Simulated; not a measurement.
# ReO6Sr2Ir, r2SCANh: a self-consistent calculation at fixed positions

Program: an electronic-structure code (development build), plane waves with its own PAW datasets. The cell is a known structure type with other elements put in, at an estimated volume. It was generated, and needn't be a real material.

## Input

Lengths are in Å, energies in eV and positions fractional. Keys for the starting density, mixing and convergence are left out.

```yaml
crystal:
  lattice:
    - [0.0, 5.591061, 0.0]
    - [5.591061, 0.0, 0.0]
    - [2.795531, 2.795531, -4.011663]
  atoms:
    - { symbol: Re, position: [0.5, 0.5, 0.0] }
    - { symbol: O, position: [0.257, 0.257, 0.486] }
    - { symbol: O, position: [0.743, 0.743, 0.514] }
    - { symbol: O, position: [0.2238, 0.2934, 0.0] }
    - { symbol: O, position: [0.2934, 0.7762, 0.0] }
    - { symbol: O, position: [0.7762, 0.7066, 0.0] }
    - { symbol: O, position: [0.7066, 0.2238, 0.0] }
    - { symbol: Sr, position: [0.75, 0.25, 0.5] }
    - { symbol: Sr, position: [0.25, 0.75, 0.5] }
    - { symbol: Ir, position: [0.0, 0.0, 0.0] }
kpoints:
  mp_grid: { grid: [2, 2, 3], shift: [0, 0, 0] }
magnetization:
  spin_polarized: false
scf:
  occupations: { method: fermi_dirac, width: 0.0176 }
hamiltonian:
  pseudopotentials: { kind: paw }
  xc: r2scanh
basis:
  ecutwfc: 500
```

## Result

The hybrid ran on the mesh above. Its free energy and density were then corrected to a 4×4×5 mesh, by adding the change that an r2SCAN run showed between the two meshes.

- Free energy: -33350.9478 eV per cell, -3335.0948 eV per atom (its zero depends on the PAW datasets)
- Valence electrons: 88
- k-points at the start of the run: 8
- Spin: not polarised

Electrons near each atom are the smooth valence density's integral over a sphere (radii in Å: Re 1.40, O 0.95, Sr 1.40, Ir 1.40). The spheres may overlap, only waves up to 11 Å⁻¹ are summed, and the values aren't ionic charges.

| Atom | Electrons |
|---|---|
| Re 1 | 14.60 |
| O 2 | 5.79 |
| O 3 | 5.79 |
| O 4 | 5.81 |
| O 5 | 5.81 |
| O 6 | 5.81 |
| O 7 | 5.81 |
| Sr 8 | 8.02 |
| Sr 9 | 8.02 |
| Ir 10 | 16.21 |

Long-wave Fourier components of the smooth valence density, as its integral over the cell times exp(-iG·r), in electrons:

| h k l | d, Å | Re | Im |
|---|---|---|---|
| 0 1 1 | 4.587 | 0.45 | 0.00 |
| 0 1 0 | 4.587 | 0.44 | 0.00 |
| 1 0 0 | 4.587 | 0.45 | 0.00 |
| 1 0 1 | 4.587 | 0.44 | 0.00 |
| 0 0 1 | 4.012 | 20.8 | 0.00 |
| 1 1 1 | 3.954 | 19.4 | 0.00 |
| 1 -1 0 | 3.954 | 19.4 | 0.00 |
| 1 1 2 | 2.816 | 15.9 | 0.00 |
| 1 1 0 | 2.816 | 15.9 | 0.00 |
| 1 -1 1 | 2.816 | 15.9 | 0.00 |
| 1 -1 -1 | 2.816 | 15.8 | 0.00 |
| 0 2 1 | 2.796 | 18.2 | 0.00 |
| 2 0 1 | 2.796 | 18.2 | 0.00 |
| 0 1 2 | 2.413 | 1.72 | 0.00 |

This state isn't known to be the ground state.
